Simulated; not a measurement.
# Pb2, a composed functional: a self-consistent calculation at fixed positions

Program: an electronic-structure code (development build), plane waves with its own PAW datasets. The cell is a known structure type with other elements put in, then strained and with its atoms displaced. It was generated, and needn't be a real material.

## Input

Lengths are in Å, energies in eV and positions fractional. Keys for the starting density, mixing and convergence are left out.

```yaml
crystal:
  lattice:
    - [-0.005018, 3.185754, 3.183151]
    - [3.183465, -0.005886, 3.184018]
    - [3.177445, 3.180602, 0.000134]
  atoms:
    - { symbol: Pb, position: [0.093196, 0.010543, 0.934093] }
    - { symbol: Pb, position: [0.389424, 0.657916, 0.450585] }
kpoints:
  mp_grid: { grid: [5, 5, 5], shift: [0.0, 0.0, 0.0] }
magnetization:
  spin_polarized: false
scf:
  occupations: { method: gaussian, width: 0.0424 }
  lower_state_search: "off"
hamiltonian:
  pseudopotentials: { kind: paw }
  xc: { exchange: rpbe, correlation: vwn5 }
basis:
  ecutwfc: 420
```

## Result

- Free energy: -24037.6106 eV per cell, -12018.8053 eV per atom (its zero depends on the PAW datasets)
- Energy extrapolated to zero smearing: -24037.6099 eV per cell
- Valence electrons: 28
- k-points at the start of the run: 63
- Spin: not polarised

Electrons near each atom are the smooth valence density's integral over a sphere (radii in Å: Pb 1.40). The spheres may overlap, only waves up to 11 Å⁻¹ are summed, and the values aren't ionic charges.

| Atom | Electrons |
|---|---|
| Pb 1 | 12.22 |
| Pb 2 | 12.22 |

Long-wave Fourier components of the smooth valence density, as its integral over the cell times exp(-iG·r), in electrons:

| h k l | d, Å | Re | Im |
|---|---|---|---|
| 0 1 0 | 3.682 | 4.07 | 6.96 |
| 1 0 0 | 3.680 | 0.59 | -10.8 |
| 1 1 1 | 3.673 | -0.25 | -2.23 |
| 0 0 1 | 3.672 | -0.33 | 0.88 |
| 1 0 1 | 3.186 | 12.1 | 5.38 |
| 1 1 0 | 3.183 | 14.0 | -7.17 |
| 0 1 1 | 3.183 | 13.7 | -2.31 |
| 1 -1 0 | 2.256 | 3.95 | 2.61 |
| 0 1 -1 | 2.252 | 5.94 | -7.35 |
| 2 1 1 | 2.252 | 7.45 | -0.43 |
| 1 2 1 | 2.251 | 7.80 | -5.83 |
| 1 0 -1 | 2.251 | 7.60 | -2.41 |
| 1 1 2 | 2.248 | 9.83 | 2.51 |
| 1 -1 1 | 1.923 | 5.58 | -4.02 |

This state isn't known to be the ground state.
